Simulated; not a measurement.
# Hf2Li2Sb2, PBE: a self-consistent calculation at fixed positions

Program: an electronic-structure code (development build), plane waves with its own PAW datasets. The cell is a known structure type with other elements put in, at an estimated volume. It was generated, and needn't be a real material.

## Input

Lengths are in Å, energies in eV and positions fractional. Keys for the starting density, mixing and convergence are left out.

```yaml
crystal:
  lattice:
    - [4.515453, 0.0, 0.0]
    - [-2.257727, 3.910498, 0.0]
    - [0.0, 0.0, 7.325383]
  atoms:
    - { symbol: Hf, position: [0.3333, 0.6667, 0.0] }
    - { symbol: Hf, position: [0.6666, 0.3333, 0.5] }
    - { symbol: Li, position: [0.0, 0.0, 0.159] }
    - { symbol: Li, position: [0.0, 0.0, 0.659] }
    - { symbol: Sb, position: [0.3333, 0.6667, 0.391] }
    - { symbol: Sb, position: [0.6666, 0.3333, 0.891] }
kpoints:
  mp_grid: { grid: [5, 5, 3], shift: [0.0, 0.0, 0.5] }
magnetization:
  spin_polarized: false
scf:
  occupations: { method: fermi_dirac }
  lower_state_search: "off"
hamiltonian:
  pseudopotentials: { kind: paw }
  xc: pbe
basis:
  ecutwfc: 420
```

## Result

- Free energy: -44820.3242 eV per cell, -7470.0540 eV per atom (its zero depends on the PAW datasets)
- Energy extrapolated to zero smearing: -44820.2419 eV per cell
- Valence electrons: 88
- k-points at the start of the run: 24
- Spin: not polarised

Electrons near each atom are the smooth valence density's integral over a sphere (radii in Å: Hf 1.40, Li 1.40, Sb 1.40). The spheres may overlap, only waves up to 11 Å⁻¹ are summed, and the values aren't ionic charges.

| Atom | Electrons |
|---|---|
| Hf 1 | 24.09 |
| Hf 2 | 24.09 |
| Li 3 | 2.75 |
| Li 4 | 2.75 |
| Sb 5 | 13.44 |
| Sb 6 | 13.44 |

Long-wave Fourier components of the smooth valence density, as its integral over the cell times exp(-iG·r), in electrons:

| h k l | d, Å | Re | Im |
|---|---|---|---|
| 0 1 0 | 3.910 | -26.6 | 0.00 |
| 1 0 0 | 3.910 | -26.6 | -0.01 |
| 1 -1 0 | 3.910 | -26.6 | -0.01 |
| 0 0 2 | 3.663 | 41.4 | 16.4 |
| 0 1 1 | 3.450 | 10.9 | 19.4 |
| 0 1 -1 | 3.450 | -10.9 | 19.4 |
| 1 0 1 | 3.450 | -10.9 | -19.4 |
| 1 0 -1 | 3.450 | 10.9 | -19.4 |
| 1 -1 1 | 3.450 | 10.9 | 19.4 |
| 1 -1 -1 | 3.450 | -10.9 | 19.4 |
| 0 1 2 | 2.673 | -19.0 | -11.0 |
| 0 1 -2 | 2.673 | -19.0 | 11.0 |
| 1 0 2 | 2.673 | -19.0 | -11.0 |
| 1 0 -2 | 2.673 | -19.0 | 11.0 |

This state isn't known to be the ground state.
